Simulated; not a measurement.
# In2Fe2O6, r2SCAN +U: a self-consistent calculation at fixed positions

Program: an electronic-structure code (development build), plane waves with its own PAW datasets. The cell is strained, with displaced atoms. It was generated, and needn't be a real material.

## Input

Lengths are in Å, energies in eV and positions fractional. Keys for the starting density, mixing and convergence are left out.

```yaml
crystal:
  lattice:
    - [3.213117, 0.026835, -0.005116]
    - [-1.583319, 2.663706, -0.008341]
    - [-0.01872, -0.046055, 12.046197]
  atoms:
    - { symbol: In, position: [0.972208, 0.988277, 0.004812] }
    - { symbol: In, position: [0.995982, 0.969758, 0.500066] }
    - { symbol: Fe, position: [0.639968, 0.348883, 0.263775] }
    - { symbol: Fe, position: [0.292833, 0.674572, 0.757673] }
    - { symbol: O, position: [0.667849, 0.358386, 0.082608] }
    - { symbol: O, position: [0.292157, 0.650994, 0.596588] }
    - { symbol: O, position: [0.772852, 0.395987, 0.412107] }
    - { symbol: O, position: [0.425465, 0.730821, 0.915056] }
    - { symbol: O, position: [0.031181, 0.002222, 0.263208] }
    - { symbol: O, position: [0.973423, 0.088175, 0.751278] }
kpoints:
  mp_grid: { grid: [6, 7, 2], shift: [0.5, 0.5, 0.5] }
magnetization:
  spin_polarized: true
scf:
  occupations: { method: fermi_dirac }
hamiltonian:
  pseudopotentials: { kind: paw }
  xc: r2scan
  hubbard:
    projectors: all-electron-ortho-atomic
    sites: [{ species: Fe, l: d, u_eff: 3.18 }]
basis:
  ecutwfc: 500
```

## Result

- Free energy: -23600.6594 eV per cell, -2360.0659 eV per atom (its zero depends on the PAW datasets)
- Energy extrapolated to zero smearing: -23600.6457 eV per cell
- Valence electrons: 94
- k-points at the start of the run: 42
- Spin: collinear
- Total spin moment of the cell: about 0.0 μB

Electrons near each atom are the smooth valence density's integral over a sphere (radii in Å: In 1.40, Fe 1.40, O 0.95). The spheres may overlap, only waves up to 11 Å⁻¹ are summed, and the values aren't ionic charges. The spin moments are the program's own, from other spheres that don't overlap.

| Atom | Electrons | Spin moment, μB |
|---|---|---|
| In 1 | 12.30 | 0.00 |
| In 2 | 12.09 | 0.00 |
| Fe 3 | 17.00 | -3.61 |
| Fe 4 | 17.21 | 3.42 |
| O 5 | 5.87 | -0.07 |
| O 6 | 5.82 | 0.07 |
| O 7 | 5.95 | -0.11 |
| O 8 | 5.89 | 0.10 |
| O 9 | 6.00 | -0.34 |
| O 10 | 6.06 | 0.33 |

Long-wave Fourier components of the smooth valence density, as its integral over the cell times exp(-iG·r), in electrons:

| h k l | d, Å | Re | Im |
|---|---|---|---|
| 0 0 1 | 12.046 | -0.67 | 0.06 |
| 0 0 2 | 6.023 | -7.42 | 3.98 |
| 0 0 3 | 4.015 | 4.20 | -1.38 |
| 0 0 4 | 3.011 | 34.5 | -7.95 |
| 1 0 0 | 2.776 | 6.42 | 1.09 |
| 1 -1 0 | 2.734 | 1.95 | -1.09 |
| 1 0 -1 | 2.709 | -28.8 | -0.63 |
| 1 0 1 | 2.701 | 19.4 | 3.07 |
| 0 1 0 | 2.677 | 1.56 | 1.98 |
| 1 -1 1 | 2.667 | -26.3 | -3.17 |
| 1 -1 -1 | 2.666 | 29.8 | 9.03 |
| 0 1 -1 | 2.617 | 24.5 | -1.37 |
| 0 1 1 | 2.609 | -20.1 | 2.40 |
| 1 0 -2 | 2.527 | 13.8 | 5.73 |

This state isn't known to be the ground state.
